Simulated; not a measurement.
# Li2Si4Al, a composed functional: a self-consistent calculation at fixed positions

Program: an electronic-structure code (development build), plane waves with its own PAW datasets. The system is an isolated atom, molecule or cluster in a periodic box.

## Input

Lengths are in Å, energies in eV and positions fractional. Keys for the starting density, mixing and convergence are left out.

```yaml
crystal:
  lattice:
    - [13.562974, 0.0, 0.0]
    - [0.0, 13.562974, 0.0]
    - [0.0, 0.0, 13.562974]
  atoms:
    - { symbol: Li, position: [0.5, 0.5, 0.5] }
    - { symbol: Si, position: [0.60377074, 0.39622926, 0.60377074] }
    - { symbol: Si, position: [0.60377074, 0.60377074, 0.39622926] }
    - { symbol: Si, position: [0.39622926, 0.60377074, 0.60377074] }
    - { symbol: Al, position: [0.5, 0.5, 0.70754148] }
    - { symbol: Si, position: [0.39622926, 0.39622926, 0.39622926] }
    - { symbol: Li, position: [0.5, 0.70754148, 0.70754148] }
kpoints:
  mp_grid: { grid: [1, 1, 1], shift: [0.0, 0.0, 0.0] }
magnetization:
  spin_polarized: true
scf:
  occupations: { method: cold, width: 0.0169 }
hamiltonian:
  pseudopotentials: { kind: paw }
  xc: { exchange: r2scan, correlation: pbe }
basis:
  ecutwfc: 500
```

## Result

- Free energy: -3492.0174 eV per cell, -498.8596 eV per atom (its zero depends on the PAW datasets)
- Energy extrapolated to zero smearing: -3492.0174 eV per cell
- Valence electrons: 25
- k-points at the start of the run: 1
- Spin: collinear
- Total spin moment of the cell: about -1.0 μB

Electrons near each atom are the smooth valence density's integral over a sphere (radii in Å: Li 1.40, Si 1.40, Al 1.40). The spheres may overlap, only waves up to 11 Å⁻¹ are summed, and the values aren't ionic charges. The spin moments are the program's own, from other spheres that don't overlap.

| Atom | Electrons | Spin moment, μB |
|---|---|---|
| Li 1 | 3.06 | -0.02 |
| Si 2 | 2.81 | -0.31 |
| Si 3 | 2.61 | 0.55 |
| Si 4 | 2.94 | 0.15 |
| Al 5 | 1.94 | -0.03 |
| Si 6 | 2.63 | -0.62 |
| Li 7 | 2.43 | 0.00 |

Long-wave Fourier components of the smooth valence density, as its integral over the cell times exp(-iG·r), in electrons:

| h k l | d, Å | Re | Im |
|---|---|---|---|
| 0 0 1 | 13.563 | -16.5 | 5.22 |
| 0 1 0 | 13.563 | -18.6 | 2.53 |
| 1 0 0 | 13.563 | -20.4 | -0.11 |
| 0 1 1 | 9.591 | 10.4 | -4.05 |
| 0 1 -1 | 9.591 | 15.0 | 2.55 |
| 1 0 1 | 9.591 | 13.3 | -4.85 |
| 1 0 -1 | 9.591 | 13.2 | 4.95 |
| 1 1 0 | 9.591 | 15.2 | -2.44 |
| 1 -1 0 | 9.591 | 15.0 | 2.48 |
| 1 1 1 | 7.831 | -7.99 | 6.78 |
| 1 1 -1 | 7.831 | -12.6 | -5.34 |
| 1 -1 1 | 7.831 | -12.4 | -0.72 |
| 1 -1 -1 | 7.831 | -7.95 | -0.73 |
| 0 0 2 | 6.782 | 2.14 | -2.62 |

This state isn't known to be the ground state.
